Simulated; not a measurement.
# Ga3Bi, a composed functional: a self-consistent calculation at fixed positions

Program: an electronic-structure code (development build), plane waves with its own PAW datasets. The cell is a known structure type with other elements put in, at an estimated volume, with no exact symmetry. It was generated, and needn't be a real material.

## Input

Lengths are in Å, energies in eV and positions fractional. Keys for the starting density, mixing and convergence are left out.

```yaml
crystal:
  lattice:
    - [4.34191148, 0.01007827, 0.18429482]
    - [0.01007827, 4.31534457, -0.0015102]
    - [0.18429482, -0.0015102, 4.35932158]
  atoms:
    - { symbol: Ga, position: [0.010141, 0.503918, 0.513138] }
    - { symbol: Ga, position: [0.50702, 0.022664, 0.451312] }
    - { symbol: Ga, position: [0.456287, 0.465642, 0.004958] }
    - { symbol: Bi, position: [0.035133, 0.934203, 0.008949] }
kpoints:
  mp_grid: { grid: [4, 4, 4], shift: [0.5, 0.5, 0.5] }
magnetization:
  spin_polarized: false
scf:
  occupations: { method: gaussian, width: 0.0233 }
  lower_state_search: "off"
hamiltonian:
  pseudopotentials: { kind: paw }
  xc: { exchange: r2scan, correlation: pbe }
basis:
  ecutwfc: 500
```

## Result

- Free energy: -23776.7527 eV per cell, -5944.1882 eV per atom (its zero depends on the PAW datasets)
- Energy extrapolated to zero smearing: -23776.7527 eV per cell
- Valence electrons: 54
- k-points at the start of the run: 32
- Spin: not polarised

Electrons near each atom are the smooth valence density's integral over a sphere (radii in Å: Ga 1.40, Bi 1.40). The spheres may overlap, only waves up to 11 Å⁻¹ are summed, and the values aren't ionic charges.

| Atom | Electrons |
|---|---|
| Ga 1 | 11.89 |
| Ga 2 | 11.90 |
| Ga 3 | 11.96 |
| Bi 4 | 12.96 |

Long-wave Fourier components of the smooth valence density, as its integral over the cell times exp(-iG·r), in electrons:

| h k l | d, Å | Re | Im |
|---|---|---|---|
| 0 0 1 | 4.348 | 0.56 | -3.27 |
| 1 0 0 | 4.330 | 0.15 | -5.42 |
| 0 1 0 | 4.315 | -0.75 | 0.73 |
| 1 0 1 | 3.207 | -1.19 | -0.76 |
| 0 1 -1 | 3.064 | -0.78 | 5.91 |
| 1 1 0 | 3.064 | -2.11 | 8.38 |
| 0 1 1 | 3.061 | -1.38 | -1.31 |
| 1 -1 0 | 3.050 | -2.62 | -4.77 |
| 1 0 -1 | 2.946 | -1.45 | -7.20 |
| 1 1 1 | 2.577 | 30.4 | 4.16 |
| 1 -1 1 | 2.570 | 29.1 | -1.73 |
| 1 1 -1 | 2.438 | 27.8 | 1.66 |
| 1 -1 -1 | 2.429 | 28.7 | -3.91 |
| 0 0 2 | 2.174 | 25.7 | 2.00 |

This state isn't known to be the ground state.
